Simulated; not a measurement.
# CrNaS2, r2SCAN0: a self-consistent calculation at fixed positions

Program: an electronic-structure code (development build), plane waves with its own PAW datasets. The cell is a known structure type with other elements put in, at an estimated volume. It was generated, and needn't be a real material.

## Input

Lengths are in Å, energies in eV and positions fractional. Keys for the starting density, mixing and convergence are left out.

```yaml
crystal:
  lattice:
    - [1.705495, 2.954002, 0.0]
    - [-1.705495, 2.954002, 0.0]
    - [-1.705495, 0.984664, 6.745285]
  atoms:
    - { symbol: Cr, position: [0.0, 0.0, 0.0], spin: 3.0 }
    - { symbol: Na, position: [0.5, 0.0, 0.5] }
    - { symbol: S, position: [0.274, 0.452, 0.822] }
    - { symbol: S, position: [0.726, 0.548, 0.178] }
kpoints:
  mp_grid: { grid: [4, 4, 2], shift: [0, 0, 0] }
magnetization:
  spin_polarized: true
scf:
  occupations: { method: gaussian, width: 0.0896 }
hamiltonian:
  pseudopotentials: { kind: paw }
  xc: r2scan0
basis:
  ecutwfc: 500
```

## Result

The hybrid ran on the mesh above. Its free energy and density were then corrected to a 6×6×3 mesh, by adding the change that an r2SCAN run showed between the two meshes.

- Free energy: -6685.4983 eV per cell, -1671.3746 eV per atom (its zero depends on the PAW datasets)
- Valence electrons: 35
- k-points at the start of the run: 14
- Spin: collinear
- Total spin moment of the cell: about 3.0 μB

Electrons near each atom are the smooth valence density's integral over a sphere (radii in Å: Cr 1.40, Na 1.40, S 1.32). The spheres may overlap, only waves up to 11 Å⁻¹ are summed, and the values aren't ionic charges. The spin moments are the program's own, from other spheres that don't overlap.

| Atom | Electrons | Spin moment, μB |
|---|---|---|
| Cr 1 | 13.81 | 2.72 |
| Na 2 | 8.26 | 0.01 |
| S 3 | 5.64 | -0.04 |
| S 4 | 5.64 | -0.04 |

Long-wave Fourier components of the smooth valence density, as its integral over the cell times exp(-iG·r), in electrons:

| h k l | d, Å | Re | Im |
|---|---|---|---|
| 0 0 1 | 6.745 | 8.99 | 0.00 |
| 0 0 2 | 3.373 | 12.9 | 0.00 |
| 0 1 1 | 2.923 | 1.83 | 0.00 |
| 1 0 0 | 2.923 | 1.83 | 0.00 |
| 1 1 0 | 2.923 | 1.83 | 0.00 |
| 1 0 -1 | 2.836 | 10.8 | 0.00 |
| 1 1 1 | 2.836 | 10.8 | 0.00 |
| 0 1 0 | 2.836 | 10.8 | 0.00 |
| 1 0 1 | 2.551 | 17.7 | 0.00 |
| 0 1 2 | 2.551 | 17.7 | 0.00 |
| 1 1 -1 | 2.551 | 17.7 | 0.00 |
| 1 1 2 | 2.386 | -0.31 | 0.00 |
| 0 1 -1 | 2.386 | -0.31 | 0.00 |
| 1 0 -2 | 2.386 | -0.31 | 0.00 |

This state isn't known to be the ground state. A hybrid can settle in a wrong state on a partly filled d or f shell, so these values are doubtful.
